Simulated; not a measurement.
# HgV3, PBE: a self-consistent calculation at fixed positions

Program: an electronic-structure code (development build), plane waves with its own PAW datasets. The cell is a known structure type with other elements put in, then strained and with its atoms displaced. It was generated, and needn't be a real material.

## Input

Lengths are in Å, energies in eV and positions fractional. Keys for the starting density, mixing and convergence are left out.

```yaml
crystal:
  lattice:
    - [5.153985, -0.00825, -0.116129]
    - [-0.00825, 5.216265, -0.07173]
    - [-0.116129, -0.07173, 4.919066]
  atoms:
    - { symbol: Hg, position: [0.990154, 0.026747, 0.015225] }
    - { symbol: V, position: [0.504413, 0.984855, 0.509796] }
    - { symbol: V, position: [0.006887, 0.487169, 0.501463] }
    - { symbol: V, position: [0.49772, 0.521876, 0.005667] }
kpoints:
  mp_grid: { grid: [4, 4, 4], shift: [0.0, 0.0, 0.0] }
magnetization:
  spin_polarized: false
scf:
  occupations: { method: fermi_dirac }
  lower_state_search: "off"
hamiltonian:
  pseudopotentials: { kind: paw }
  xc: pbe
basis:
  ecutwfc: 420
```

## Result

- Free energy: -22540.1560 eV per cell, -5635.0390 eV per atom (its zero depends on the PAW datasets)
- Energy extrapolated to zero smearing: -22539.8946 eV per cell
- Valence electrons: 59
- k-points at the start of the run: 36
- Spin: not polarised

Electrons near each atom are the smooth valence density's integral over a sphere (radii in Å: Hg 1.40, V 1.40). The spheres may overlap, only waves up to 11 Å⁻¹ are summed, and the values aren't ionic charges.

| Atom | Electrons |
|---|---|
| Hg 1 | 18.39 |
| V 2 | 11.38 |
| V 3 | 11.38 |
| V 4 | 11.38 |

Long-wave Fourier components of the smooth valence density, as its integral over the cell times exp(-iG·r), in electrons:

| h k l | d, Å | Re | Im |
|---|---|---|---|
| 0 1 0 | 5.215 | 5.84 | -1.14 |
| 1 0 0 | 5.150 | 5.93 | 0.71 |
| 0 0 1 | 4.914 | 5.82 | -1.21 |
| 1 -1 0 | 3.672 | 4.82 | 7.06 |
| 1 1 0 | 3.656 | 5.03 | -3.68 |
| 1 0 -1 | 3.640 | 4.96 | 2.43 |
| 0 1 -1 | 3.628 | 5.22 | -0.71 |
| 0 1 1 | 3.526 | 4.66 | -1.75 |
| 1 0 1 | 3.476 | 4.95 | -0.62 |
| 1 1 -1 | 3.010 | 37.0 | 0.59 |
| 1 -1 -1 | 2.960 | 35.8 | 4.02 |
| 1 -1 1 | 2.923 | 35.9 | 0.02 |
| 1 1 1 | 2.862 | 35.3 | -3.38 |
| 0 2 0 | 2.607 | 32.0 | -3.05 |

This state isn't known to be the ground state.
